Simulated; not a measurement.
# BrF, PBE: a self-consistent calculation at fixed positions

Program: an electronic-structure code (development build), plane waves with its own PAW datasets. The cell is a known structure type with other elements put in, then strained and with its atoms displaced. It was generated, and needn't be a real material.

## Input

Lengths are in Å, energies in eV and positions fractional. Keys for the starting density, mixing and convergence are left out.

```yaml
crystal:
  lattice:
    - [-0.079975, 2.702548, 2.756338]
    - [2.707841, -0.083776, 2.760139]
    - [2.733265, 2.731773, -0.1092]
  atoms:
    - { symbol: Br, position: [0.044266, 0.044038, 0.964926] }
    - { symbol: F, position: [0.253951, 0.302106, 0.225617] }
kpoints:
  mp_grid: { grid: [6, 6, 6], shift: [0.0, 0.5, 0.5] }
magnetization:
  spin_polarized: false
scf:
  occupations: { method: fermi_dirac }
  lower_state_search: "off"
hamiltonian:
  pseudopotentials: { kind: paw }
  xc: pbe
basis:
  ecutwfc: 420
```

## Result

- Free energy: -3587.9367 eV per cell, -1793.9683 eV per atom (its zero depends on the PAW datasets)
- Energy extrapolated to zero smearing: -3587.8696 eV per cell
- Valence electrons: 14
- k-points at the start of the run: 108
- Spin: not polarised

Electrons near each atom are the smooth valence density's integral over a sphere (radii in Å: Br 1.40, F 0.96). The spheres may overlap, only waves up to 11 Å⁻¹ are summed, and the values aren't ionic charges.

| Atom | Electrons |
|---|---|
| Br 1 | 5.70 |
| F 2 | 6.52 |

Long-wave Fourier components of the smooth valence density, as the integral over the cell of the density times exp(-iG·r), in electrons:

| h k l | d, Å | Re | Im |
|---|---|---|---|
| 0 0 1 | 3.268 | 3.92 | -4.86 |
| 0 1 0 | 3.230 | 1.18 | -6.13 |
| 1 0 0 | 3.224 | 2.74 | -6.40 |
| 1 1 1 | 3.102 | 3.89 | 4.40 |
| 1 1 0 | 2.809 | -2.85 | 0.50 |
| 0 1 1 | 2.759 | -2.75 | 0.77 |
| 1 0 1 | 2.757 | -2.80 | -0.82 |
| 0 1 -1 | 2.010 | 4.19 | -2.20 |
| 1 0 -1 | 2.007 | 4.46 | -1.02 |
| 1 -1 0 | 1.971 | 4.28 | 1.14 |
| 1 2 1 | 1.932 | 3.90 | -2.32 |
| 1 1 2 | 1.930 | 4.51 | -0.24 |
| 2 1 1 | 1.929 | 4.19 | -1.19 |
| 1 1 -1 | 1.723 | -1.41 | -3.00 |

This state isn't known to be the ground state.
